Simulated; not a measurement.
# OsAl2Ge2, a composed functional: a self-consistent calculation at fixed positions

Program: an electronic-structure code (development build), plane waves with its own PAW datasets. The cell is a known structure type with other elements put in, at an estimated volume. It was generated, and needn't be a real material.

## Input

Lengths are in Å, energies in eV and positions fractional. Keys for the starting density, mixing and convergence are left out.

```yaml
crystal:
  lattice:
    - [4.018634, 0.0, 0.0]
    - [-2.009317, 3.480243, 0.0]
    - [0.0, 0.0, 6.906423]
  atoms:
    - { symbol: Os, position: [0.0, 0.0, 0.0] }
    - { symbol: Al, position: [0.3333, 0.6667, 0.6293] }
    - { symbol: Al, position: [0.6667, 0.3333, 0.3707] }
    - { symbol: Ge, position: [0.3333, 0.6667, 0.26217] }
    - { symbol: Ge, position: [0.6667, 0.3333, 0.73783] }
kpoints:
  mp_grid: { grid: [3, 3, 2], shift: [0, 0, 0] }
magnetization:
  spin_polarized: false
scf:
  occupations: { method: cold, width: 0.2474 }
hamiltonian:
  pseudopotentials: { kind: paw }
  xc:
    exchange: pbe
    correlation: pbe
    exx: [{ coeff: 0.338, omega: 0.464 }, { coeff: 0.075 }]
basis:
  ecutwfc: 420
```

## Result

The hybrid ran on the mesh above. Its free energy and density were then corrected to a 5×5×3 mesh, by adding the change that a PBE run showed between the two meshes.

- Free energy: -21049.3151 eV per cell, -4209.8630 eV per atom (its zero depends on the PAW datasets)
- Valence electrons: 50
- k-points at the start of the run: 8
- Spin: not polarised

Electrons near each atom are the smooth valence density's integral over a sphere (radii in Å: Os 1.40, Al 1.40, Ge 1.40). The spheres may overlap, only waves up to 11 Å⁻¹ are summed, and the values aren't ionic charges.

| Atom | Electrons |
|---|---|
| Os 1 | 14.27 |
| Al 2 | 2.24 |
| Al 3 | 2.24 |
| Ge 4 | 13.13 |
| Ge 5 | 13.13 |

Long-wave Fourier components of the smooth valence density, as its integral over the cell times exp(-iG·r), in electrons:

| h k l | d, Å | Re | Im |
|---|---|---|---|
| 0 0 1 | 6.906 | 9.33 | 0.00 |
| 0 1 0 | 3.480 | -0.94 | 0.00 |
| 1 0 0 | 3.480 | -0.94 | 0.00 |
| 1 -1 0 | 3.480 | -0.95 | 0.00 |
| 0 0 2 | 3.453 | -10.4 | 0.00 |
| 0 1 1 | 3.108 | 26.9 | 0.00 |
| 0 1 -1 | 3.108 | -5.83 | 0.00 |
| 1 0 1 | 3.108 | -5.83 | 0.00 |
| 1 0 -1 | 3.108 | 26.9 | 0.00 |
| 1 -1 1 | 3.108 | 26.9 | 0.00 |
| 1 -1 -1 | 3.108 | -5.83 | 0.00 |
| 0 1 2 | 2.451 | 13.1 | 0.00 |
| 0 1 -2 | 2.451 | 17.7 | 0.00 |
| 1 0 2 | 2.451 | 17.7 | 0.00 |

This state isn't known to be the ground state.
